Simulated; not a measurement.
# V2O8Eu2, r2SCAN: a self-consistent calculation at fixed positions

Program: an electronic-structure code (development build), plane waves with its own PAW datasets. The cell is strained, with displaced atoms. It was generated, and needn't be a real material.

## Input

Lengths are in Å, energies in eV and positions fractional. Keys for the starting density, mixing and convergence are left out.

```yaml
crystal:
  lattice:
    - [-3.573087, 3.536968, 3.202419]
    - [3.587888, -3.540241, 3.222911]
    - [3.63961, 3.606764, -3.20613]
  atoms:
    - { symbol: V, position: [0.49802, 0.501936, 0.002734] }
    - { symbol: V, position: [0.242105, 0.750033, 0.501352] }
    - { symbol: O, position: [0.541573, 0.338019, 0.196586] }
    - { symbol: O, position: [0.09799, 0.404296, 0.300489] }
    - { symbol: O, position: [0.152277, 0.341237, 0.807697] }
    - { symbol: O, position: [0.091757, 0.78761, 0.68844] }
    - { symbol: O, position: [0.20551, 0.890115, 0.30388] }
    - { symbol: O, position: [0.639523, 0.45972, 0.810858] }
    - { symbol: O, position: [0.586971, 0.896043, 0.684496] }
    - { symbol: O, position: [0.65751, 0.839253, 0.177928] }
    - { symbol: Eu, position: [0.005388, 0.004859, 0.006086] }
    - { symbol: Eu, position: [0.741679, 0.251015, 0.489077] }
kpoints:
  mp_grid: { grid: [4, 4, 4], shift: [0.5, 0.0, 0.0] }
magnetization:
  spin_polarized: false
scf:
  occupations: { method: cold, width: 0.034 }
hamiltonian:
  pseudopotentials: { kind: paw }
  xc: r2scan
basis:
  ecutwfc: 500
```

## Result

- Free energy: -27944.8645 eV per cell, -2328.7387 eV per atom (its zero depends on the PAW datasets)
- Energy extrapolated to zero smearing: -27944.8645 eV per cell
- Valence electrons: 108
- k-points at the start of the run: 32
- Spin: not polarised

Electrons near each atom are the smooth valence density's integral over a sphere (radii in Å: V 1.40, O 0.95, Eu 1.40). The spheres may overlap, only waves up to 11 Å⁻¹ are summed, and the values aren't ionic charges.

| Atom | Electrons |
|---|---|
| V 1 | 15.27 |
| V 2 | 15.28 |
| O 3 | 5.78 |
| O 4 | 5.75 |
| O 5 | 5.77 |
| O 6 | 5.80 |
| O 7 | 5.81 |
| O 8 | 5.79 |
| O 9 | 5.77 |
| O 10 | 5.81 |
| Eu 11 | 14.63 |
| Eu 12 | 14.64 |

Long-wave Fourier components of the smooth valence density, as its integral over the cell times exp(-iG·r), in electrons:

| h k l | d, Å | Re | Im |
|---|---|---|---|
| 0 0 1 | 5.128 | 0.43 | -1.70 |
| 1 -1 0 | 5.034 | 0.38 | -1.14 |
| 0 1 0 | 4.813 | -0.48 | 0.23 |
| 1 0 -1 | 4.791 | -1.21 | 0.71 |
| 0 1 -1 | 4.780 | 0.96 | -0.59 |
| 1 0 0 | 4.774 | -0.40 | -0.91 |
| 1 -1 -1 | 3.613 | 45.8 | 0.68 |
| 1 -1 1 | 3.571 | 44.7 | 2.53 |
| 1 1 -1 | 3.213 | -1.12 | -0.42 |
| 0 1 1 | 2.903 | -5.22 | -5.01 |
| 1 0 -2 | 2.895 | -4.20 | -3.43 |
| 1 0 1 | 2.884 | -3.64 | 3.68 |
| 0 1 -2 | 2.881 | -6.27 | 6.49 |
| 1 -2 0 | 2.870 | -4.52 | 4.45 |

This state isn't known to be the ground state.
